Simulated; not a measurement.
# Na6Al2P4, PBE: a self-consistent calculation at fixed positions

Program: an electronic-structure code (development build), plane waves with its own PAW datasets. The cell is a slab in vacuum. It was generated, and needn't be a real material.

## Input

Lengths are in Å, energies in eV and positions fractional. Keys for the starting density, mixing and convergence are left out.

```yaml
crystal:
  lattice:
    - [6.015169, 0.0, 0.0]
    - [-0.512502, 6.695129, 0.0]
    - [0.0, 0.0, 19.69291838]
  atoms:
    - { symbol: Na, position: [0.004362, 0.759361, 0.50271753] }
    - { symbol: Na, position: [0.511008, 0.761887, 0.4944567] }
    - { symbol: Al, position: [0.978081, 0.233772, 0.50332789] }
    - { symbol: Al, position: [0.503859, 0.233744, 0.48842463] }
    - { symbol: P, position: [0.801147, 0.46257, 0.57170435] }
    - { symbol: P, position: [0.698426, 0.015318, 0.43687215] }
    - { symbol: P, position: [0.263669, 0.426569, 0.43453371] }
    - { symbol: P, position: [0.20798, 0.039932, 0.56688251] }
    - { symbol: Na, position: [0.257825, 0.100946, 0.36650344] }
    - { symbol: Na, position: [0.232529, 0.431206, 0.63349656] }
    - { symbol: Na, position: [0.73496, 0.031564, 0.62406747] }
    - { symbol: Na, position: [0.761844, 0.424261, 0.37680611] }
kpoints:
  mp_grid: { grid: [3, 3, 1], shift: [0.0, 0.0, 0.0] }
magnetization:
  spin_polarized: false
scf:
  occupations: { method: fermi_dirac }
hamiltonian:
  pseudopotentials: { kind: paw }
  xc: pbe
basis:
  ecutwfc: 420
efield:
  axis: 3
  dipole_correction: true
```

## Result

- Free energy: -13018.9247 eV per cell, -1084.9104 eV per atom (its zero depends on the PAW datasets)
- Energy extrapolated to zero smearing: -13018.9189 eV per cell
- Valence electrons: 80
- k-points at the start of the run: 5
- Spin: not polarised

Electrons near each atom are the smooth valence density's integral over a sphere (radii in Å: Na 1.40, Al 1.40, P 1.39). The spheres may overlap, only waves up to 11 Å⁻¹ are summed, and the values aren't ionic charges.

| Atom | Electrons |
|---|---|
| Na 1 | 8.47 |
| Na 2 | 8.54 |
| Al 3 | 2.32 |
| Al 4 | 2.36 |
| P 5 | 4.42 |
| P 6 | 4.67 |
| P 7 | 4.58 |
| P 8 | 4.51 |
| Na 9 | 8.30 |
| Na 10 | 8.19 |
| Na 11 | 8.18 |
| Na 12 | 8.20 |

Long-wave Fourier components of the smooth valence density, as the integral over the cell of the density times exp(-iG·r), in electrons:

| h k l | d, Å | Re | Im |
|---|---|---|---|
| 0 0 1 | 19.693 | -66.3 | 0.03 |
| 0 0 2 | 9.847 | 33.6 | 0.13 |
| 0 1 0 | 6.695 | 1.84 | -5.95 |
| 0 0 3 | 6.564 | -1.22 | -0.55 |
| 0 1 1 | 6.339 | -4.41 | 1.15 |
| 0 1 -1 | 6.339 | 0.62 | 1.03 |
| 1 0 0 | 5.998 | 1.05 | 0.32 |
| 1 0 1 | 5.737 | -1.10 | 1.33 |
| 1 0 -1 | 5.737 | -0.57 | -3.38 |
| 0 1 2 | 5.537 | 5.43 | 9.44 |
| 0 1 -2 | 5.537 | -1.47 | 11.2 |
| 1 0 2 | 5.122 | 0.62 | -1.72 |
| 1 0 -2 | 5.122 | 0.02 | 6.20 |
| 0 0 4 | 4.923 | -14.0 | 1.10 |

This state isn't known to be the ground state.
